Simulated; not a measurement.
# AuDy2Si4Al6, PBE: a self-consistent calculation at fixed positions

Program: an electronic-structure code (development build), plane waves with its own PAW datasets. The cell is strained, with displaced atoms. It was generated, and needn't be a real material.

## Input

Lengths are in Å, energies in eV and positions fractional. Keys for the starting density, mixing and convergence are left out.

```yaml
crystal:
  lattice:
    - [4.214528, 0.012642, -0.000316]
    - [-2.096316, 3.62241, -0.025128]
    - [-2.104879, 1.08645, 16.793855]
  atoms:
    - { symbol: Au, position: [0.0516, 0.074876, 0.993089] }
    - { symbol: Dy, position: [0.460373, 0.559119, 0.305848] }
    - { symbol: Dy, position: [0.536741, 0.3752, 0.710123] }
    - { symbol: Si, position: [0.186867, 0.884115, 0.397045] }
    - { symbol: Si, position: [0.861936, 0.200775, 0.58708] }
    - { symbol: Si, position: [0.751724, 0.31307, 0.202675] }
    - { symbol: Si, position: [0.274696, 0.723146, 0.799326] }
    - { symbol: Al, position: [0.670999, 0.339415, 0.060428] }
    - { symbol: Al, position: [0.275245, 0.637204, 0.957209] }
    - { symbol: Al, position: [0.03375, 0.942556, 0.15736] }
    - { symbol: Al, position: [0.941109, 0.037701, 0.841285] }
    - { symbol: Al, position: [0.811497, 0.154502, 0.438268] }
    - { symbol: Al, position: [0.167726, 0.85109, 0.550268] }
kpoints:
  mp_grid: { grid: [5, 5, 1], shift: [0.5, 0.0, 0.0] }
magnetization:
  spin_polarized: false
scf:
  occupations: { method: fermi_dirac }
  lower_state_search: "off"
hamiltonian:
  pseudopotentials: { kind: paw }
  xc: pbe
basis:
  ecutwfc: 420
```

## Result

- Free energy: -40124.2449 eV per cell, -3086.4804 eV per atom (its zero depends on the PAW datasets)
- Energy extrapolated to zero smearing: -40123.4392 eV per cell
- Valence electrons: 93
- k-points at the start of the run: 13
- Spin: not polarised

Electrons near each atom are the smooth valence density's integral over a sphere (radii in Å: Au 1.40, Dy 1.40, Si 1.40, Al 1.40). The spheres may overlap, only waves up to 11 Å⁻¹ are summed, and the values aren't ionic charges.

| Atom | Electrons |
|---|---|
| Au 1 | 18.33 |
| Dy 2 | 17.99 |
| Dy 3 | 17.95 |
| Si 4 | 3.55 |
| Si 5 | 3.45 |
| Si 6 | 3.55 |
| Si 7 | 3.54 |
| Al 8 | 2.27 |
| Al 9 | 2.70 |
| Al 10 | 2.13 |
| Al 11 | 2.20 |
| Al 12 | 2.21 |
| Al 13 | 2.16 |

Long-wave Fourier components of the smooth valence density, as its integral over the cell times exp(-iG·r), in electrons:

| h k l | d, Å | Re | Im |
|---|---|---|---|
| 0 0 1 | 16.801 | 6.15 | 0.58 |
| 0 0 2 | 8.400 | -10.3 | 4.78 |
| 0 0 3 | 5.600 | 36.1 | -2.22 |
| 0 0 4 | 4.200 | 23.1 | -0.47 |
| 1 0 0 | 3.643 | -11.4 | -4.79 |
| 1 -1 -1 | 3.624 | -7.25 | 5.33 |
| 0 1 0 | 3.623 | -8.79 | -11.5 |
| 1 0 -1 | 3.620 | 22.9 | -3.95 |
| 1 -1 0 | 3.601 | 27.2 | -2.29 |
| 0 1 1 | 3.584 | 28.8 | -1.72 |
| 1 0 1 | 3.503 | 14.8 | -3.67 |
| 0 1 -1 | 3.500 | 3.34 | -7.93 |
| 1 -1 -2 | 3.486 | 9.55 | 1.29 |
| 1 0 -2 | 3.443 | 26.8 | -2.99 |

This state isn't known to be the ground state.
